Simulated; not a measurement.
# Ga2B3O6PbSc3, a composed functional: a self-consistent calculation at fixed positions

Program: an electronic-structure code (development build), plane waves with its own PAW datasets. The cell is a stack of two films. It was generated, and needn't be a real material.

## Input

Lengths are in Å, energies in eV and positions fractional. Keys for the starting density, mixing and convergence are left out.

```yaml
crystal:
  lattice:
    - [4.623093, 0.066099, 0.050583]
    - [0.097962, 6.636658, 0.157043]
    - [0.071826, 0.150468, 6.07558]
  atoms:
    - { symbol: Ga, position: [0.87341, 0.733945, 0.204359] }
    - { symbol: Ga, position: [0.87171, 0.215335, 0.208746] }
    - { symbol: B, position: [0.370105, 0.486556, 0.21679] }
    - { symbol: B, position: [0.380011, 0.973632, 0.218971] }
    - { symbol: O, position: [0.536897, 0.349964, 0.323324] }
    - { symbol: O, position: [0.542352, 0.597226, 0.094943] }
    - { symbol: O, position: [0.081602, 0.473176, 0.200447] }
    - { symbol: O, position: [0.23864, 0.100035, 0.087229] }
    - { symbol: O, position: [0.236811, 0.839792, 0.340426] }
    - { symbol: O, position: [0.676699, 0.965715, 0.205503] }
    - { symbol: Pb, position: [0.958867, 0.429318, 0.855049] }
    - { symbol: B, position: [0.469408, 0.942589, 0.861398] }
    - { symbol: Sc, position: [0.46005, 0.682993, 0.624537] }
    - { symbol: Sc, position: [0.456619, 0.18739, 0.613343] }
    - { symbol: Sc, position: [0.953386, 0.939477, 0.860961] }
kpoints:
  mp_grid: { grid: [4, 3, 3], shift: [0.0, 0.0, 0.0] }
magnetization:
  spin_polarized: false
scf:
  occupations: { method: fermi_dirac, width: 0.0161 }
  lower_state_search: "off"
hamiltonian:
  pseudopotentials: { kind: paw }
  xc: { exchange: { rpw86: 0.42, slater: 0.58 }, correlation: pbesol }
basis:
  ecutwfc: 420
```

## Result

- Free energy: -29333.7828 eV per cell, -1955.5855 eV per atom (its zero depends on the PAW datasets)
- Energy extrapolated to zero smearing: -29333.7794 eV per cell
- Valence electrons: 118
- k-points at the start of the run: 19
- Spin: not polarised

Electrons near each atom are the smooth valence density's integral over a sphere (radii in Å: Ga 1.40, B 1.15, O 0.95, Pb 1.40, Sc 1.40). The spheres may overlap, only waves up to 11 Å⁻¹ are summed, and the values aren't ionic charges.

| Atom | Electrons |
|---|---|
| Ga 1 | 13.15 |
| Ga 2 | 12.93 |
| B 3 | 6.13 |
| B 4 | 6.08 |
| O 5 | 5.98 |
| O 6 | 5.94 |
| O 7 | 5.97 |
| O 8 | 5.95 |
| O 9 | 5.92 |
| O 10 | 5.99 |
| Pb 11 | 12.26 |
| B 12 | 2.82 |
| Sc 13 | 9.60 |
| Sc 14 | 9.79 |
| Sc 15 | 9.92 |

Long-wave Fourier components of the smooth valence density, as its integral over the cell times exp(-iG·r), in electrons:

| h k l | d, Å | Re | Im |
|---|---|---|---|
| 0 1 0 | 6.629 | 1.09 | 0.03 |
| 0 0 1 | 6.069 | 15.6 | -22.1 |
| 1 0 0 | 4.621 | 4.86 | 7.29 |
| 0 1 1 | 4.587 | 1.22 | -0.57 |
| 0 1 -1 | 4.373 | -0.26 | 0.68 |
| 1 1 0 | 3.842 | -0.92 | -2.82 |
| 1 -1 0 | 3.741 | -1.54 | 0.37 |
| 1 0 1 | 3.716 | 29.3 | 2.84 |
| 1 0 -1 | 3.639 | 13.3 | 13.7 |
| 1 1 1 | 3.316 | -2.06 | -8.58 |
| 0 2 0 | 3.314 | -5.01 | 0.52 |
| 1 -1 -1 | 3.199 | 5.24 | 5.60 |
| 1 1 -1 | 3.181 | -10.7 | -3.10 |
| 1 -1 1 | 3.171 | 3.95 | 4.05 |

This state isn't known to be the ground state.
